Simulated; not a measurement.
# Bi4Cs6, a composed functional: a self-consistent calculation at fixed positions

Program: an electronic-structure code (development build), plane waves with its own PAW datasets. The cell is a slab in vacuum. It was generated, and needn't be a real material.

## Input

Lengths are in Å, energies in eV and positions fractional. Keys for the starting density, mixing and convergence are left out.

```yaml
crystal:
  lattice:
    - [9.919162, 0.0, 0.0]
    - [1.213099, -6.88044, 0.0]
    - [0.0, 0.0, 22.42099312]
  atoms:
    - { symbol: Bi, position: [0.969563, 0.219527, 0.62089101] }
    - { symbol: Bi, position: [0.7523, 0.035817, 0.56023333] }
    - { symbol: Bi, position: [0.189387, 0.657917, 0.37910899] }
    - { symbol: Bi, position: [0.402052, 0.807547, 0.43562087] }
    - { symbol: Cs, position: [0.650192, 0.619748, 0.57476201] }
    - { symbol: Cs, position: [0.018414, 0.225502, 0.4493618] }
    - { symbol: Cs, position: [0.513444, 0.370688, 0.40912601] }
    - { symbol: Cs, position: [0.117105, 0.68067, 0.54269748] }
    - { symbol: Cs, position: [0.768176, 0.826795, 0.39460124] }
    - { symbol: Cs, position: [0.388216, 0.119409, 0.59502839] }
kpoints:
  mp_grid: { grid: [2, 3, 1], shift: [0.0, 0.0, 0.0] }
magnetization:
  spin_polarized: false
scf:
  occupations: { method: cold, width: 0.0772 }
  lower_state_search: "off"
hamiltonian:
  pseudopotentials: { kind: paw }
  xc: { exchange: r2scan, correlation: pbesol }
efield:
  axis: 3
  dipole_correction: true
basis:
  ecutwfc: 500
```

## Result

- Free energy: -83880.2574 eV per cell, -8388.0257 eV per atom (its zero depends on the PAW datasets)
- Energy extrapolated to zero smearing: -83880.2589 eV per cell
- Valence electrons: 114
- k-points at the start of the run: 4
- Spin: not polarised

Electrons near each atom are the smooth valence density's integral over a sphere (radii in Å: Bi 1.40, Cs 1.40). The spheres may overlap, only waves up to 11 Å⁻¹ are summed, and the values aren't ionic charges.

| Atom | Electrons |
|---|---|
| Bi 1 | 12.82 |
| Bi 2 | 12.91 |
| Bi 3 | 12.90 |
| Bi 4 | 12.97 |
| Cs 5 | 6.72 |
| Cs 6 | 6.69 |
| Cs 7 | 6.74 |
| Cs 8 | 6.70 |
| Cs 9 | 6.69 |
| Cs 10 | 6.69 |

Long-wave Fourier components of the smooth valence density, as its integral over the cell times exp(-iG·r), in electrons:

| h k l | d, Å | Re | Im |
|---|---|---|---|
| 0 0 1 | 22.421 | -95.1 | -1.99 |
| 0 0 2 | 11.210 | 48.7 | 2.39 |
| 1 0 0 | 9.768 | 4.18 | -1.07 |
| 1 0 1 | 8.955 | -15.1 | 7.88 |
| 1 0 -1 | 8.955 | 11.9 | -8.33 |
| 0 0 3 | 7.474 | 1.95 | -0.73 |
| 1 0 2 | 7.365 | 17.6 | -9.31 |
| 1 0 -2 | 7.365 | -25.0 | 15.2 |
| 0 1 0 | 6.880 | 9.76 | 8.11 |
| 0 1 1 | 6.578 | 10.8 | 1.99 |
| 0 1 -1 | 6.578 | -29.7 | -17.3 |
| 1 1 0 | 6.150 | 12.7 | 0.32 |
| 1 0 3 | 5.936 | -14.5 | 6.52 |
| 1 0 -3 | 5.936 | 28.0 | -15.7 |

This state isn't known to be the ground state.
